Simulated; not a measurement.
# Ba3Cd2Sb4, PBE: a self-consistent calculation at fixed positions

Program: an electronic-structure code (development build), plane waves with its own PAW datasets. The cell matches entry 4306710 of the Crystallography Open Database, at 1.034 times its volume per atom.

## Input

Lengths are in Å, energies in eV and positions fractional. Keys for the starting density, mixing and convergence are left out.

```yaml
crystal:
  lattice:
    - [0.0, 4.921316, 0.0]
    - [9.016144, -2.460658, 0.0]
    - [2.937067, 0.0, -7.192047]
  atoms:
    - { symbol: Ba, position: [0.14194, 0.28388, 0.40969] }
    - { symbol: Ba, position: [0.85806, 0.71612, 0.59031] }
    - { symbol: Ba, position: [0.0, 0.0, 0.0] }
    - { symbol: Cd, position: [0.33167, 0.66334, 0.97174] }
    - { symbol: Cd, position: [0.66833, 0.33666, 0.02826] }
    - { symbol: Sb, position: [0.20771, 0.41542, 0.80346] }
    - { symbol: Sb, position: [0.79229, 0.58458, 0.19654] }
    - { symbol: Sb, position: [0.49775, 0.9955, 0.68486] }
    - { symbol: Sb, position: [0.50225, 0.0045, 0.31514] }
kpoints:
  mp_grid: { grid: [4, 2, 3], shift: [0.0, 0.5, 0.0] }
magnetization:
  spin_polarized: false
scf:
  occupations: { method: fermi_dirac, width: 0.0462 }
  lower_state_search: "off"
hamiltonian:
  pseudopotentials: { kind: paw }
  xc: pbe
basis:
  ecutwfc: 420
```

## Result

- Free energy: -60302.6213 eV per cell, -6700.2913 eV per atom (its zero depends on the PAW datasets)
- Energy extrapolated to zero smearing: -60302.6144 eV per cell
- Valence electrons: 130
- k-points at the start of the run: 12
- Spin: not polarised

Electrons near each atom are the smooth valence density's integral over a sphere (radii in Å: Ba 1.40, Cd 1.40, Sb 1.40). The spheres may overlap, only waves up to 11 Å⁻¹ are summed, and the values aren't ionic charges.

| Atom | Electrons |
|---|---|
| Ba 1 | 7.35 |
| Ba 2 | 7.35 |
| Ba 3 | 7.38 |
| Cd 4 | 18.71 |
| Cd 5 | 18.71 |
| Sb 6 | 13.15 |
| Sb 7 | 13.15 |
| Sb 8 | 13.15 |
| Sb 9 | 13.15 |

Long-wave Fourier components of the smooth valence density, as its integral over the cell times exp(-iG·r), in electrons:

| h k l | d, Å | Re | Im |
|---|---|---|---|
| 0 1 0 | 8.347 | -10.9 | 0.00 |
| 0 0 1 | 7.192 | 29.0 | 0.00 |
| 0 1 1 | 6.886 | -27.9 | 0.00 |
| 1 0 0 | 4.721 | -20.0 | 0.00 |
| 1 -1 0 | 4.721 | -20.0 | 0.00 |
| 0 1 -1 | 4.648 | -24.3 | 0.00 |
| 0 2 1 | 4.404 | -18.4 | 0.00 |
| 0 2 0 | 4.173 | 13.8 | 0.00 |
| 1 0 1 | 4.155 | 16.2 | 0.00 |
| 1 -1 -1 | 4.155 | 16.2 | 0.00 |
| 0 1 2 | 3.878 | -4.52 | 0.00 |
| 1 0 -1 | 3.766 | -25.0 | 0.00 |
| 1 -1 1 | 3.766 | -25.0 | 0.00 |
| 1 1 0 | 3.687 | -8.79 | 0.00 |

This state isn't known to be the ground state.
